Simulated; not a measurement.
# Ga2, PBE: a self-consistent calculation at fixed positions

Program: an electronic-structure code (development build), plane waves with its own PAW datasets. The system is an isolated atom, molecule or cluster in a periodic box.

## Input

Lengths are in Å, energies in eV and positions fractional. Keys for the starting density, mixing and convergence are left out.

```yaml
crystal:
  lattice:
    - [12.50491, 0.0, 0.0]
    - [0.0, 8.019857, 0.0]
    - [0.0, 0.0, 8.439751]
  atoms:
    - { symbol: Ga, position: [0.294426, 0.948362, 0.093155] }
    - { symbol: Ga, position: [0.540084, 0.042996, 0.206131] }
kpoints:
  mp_grid: { grid: [1, 1, 1], shift: [0.0, 0.0, 0.0] }
magnetization:
  spin_polarized: false
scf:
  occupations: { method: fermi_dirac }
  lower_state_search: "off"
hamiltonian:
  pseudopotentials: { kind: paw }
  xc: pbe
basis:
  ecutwfc: 420
```

## Result

- Free energy: -7561.9556 eV per cell, -3780.9778 eV per atom (its zero depends on the PAW datasets)
- Energy extrapolated to zero smearing: -7561.8182 eV per cell
- Valence electrons: 26
- k-points at the start of the run: 1
- Spin: not polarised

Electrons near each atom are the smooth valence density's integral over a sphere (radii in Å: Ga 1.40). The spheres may overlap, only waves up to 11 Å⁻¹ are summed, and the values aren't ionic charges.

| Atom | Electrons |
|---|---|
| Ga 1 | 11.50 |
| Ga 2 | 11.50 |

Long-wave Fourier components of the smooth valence density, as its integral over the cell times exp(-iG·r), in electrons:

| h k l | d, Å | Re | Im |
|---|---|---|---|
| 1 0 0 | 12.505 | -15.6 | -8.94 |
| 0 0 1 | 8.440 | 13.5 | -18.5 |
| 0 1 0 | 8.020 | 23.3 | 0.63 |
| 1 0 1 | 6.996 | -9.26 | 4.14 |
| 1 0 -1 | 6.996 | -2.41 | -21.7 |
| 1 1 0 | 6.751 | -9.66 | -5.89 |
| 1 -1 0 | 6.751 | -18.6 | -9.98 |
| 2 0 0 | 6.253 | 0.31 | 0.53 |
| 0 1 1 | 5.814 | 11.2 | -14.5 |
| 0 1 -1 | 5.814 | 13.1 | 19.0 |
| 1 1 1 | 5.272 | -3.00 | 1.24 |
| 1 1 -1 | 5.272 | -1.42 | -17.0 |
| 1 -1 1 | 5.272 | -13.7 | 6.58 |
| 1 -1 -1 | 5.272 | -3.08 | -22.2 |

This state isn't known to be the ground state.
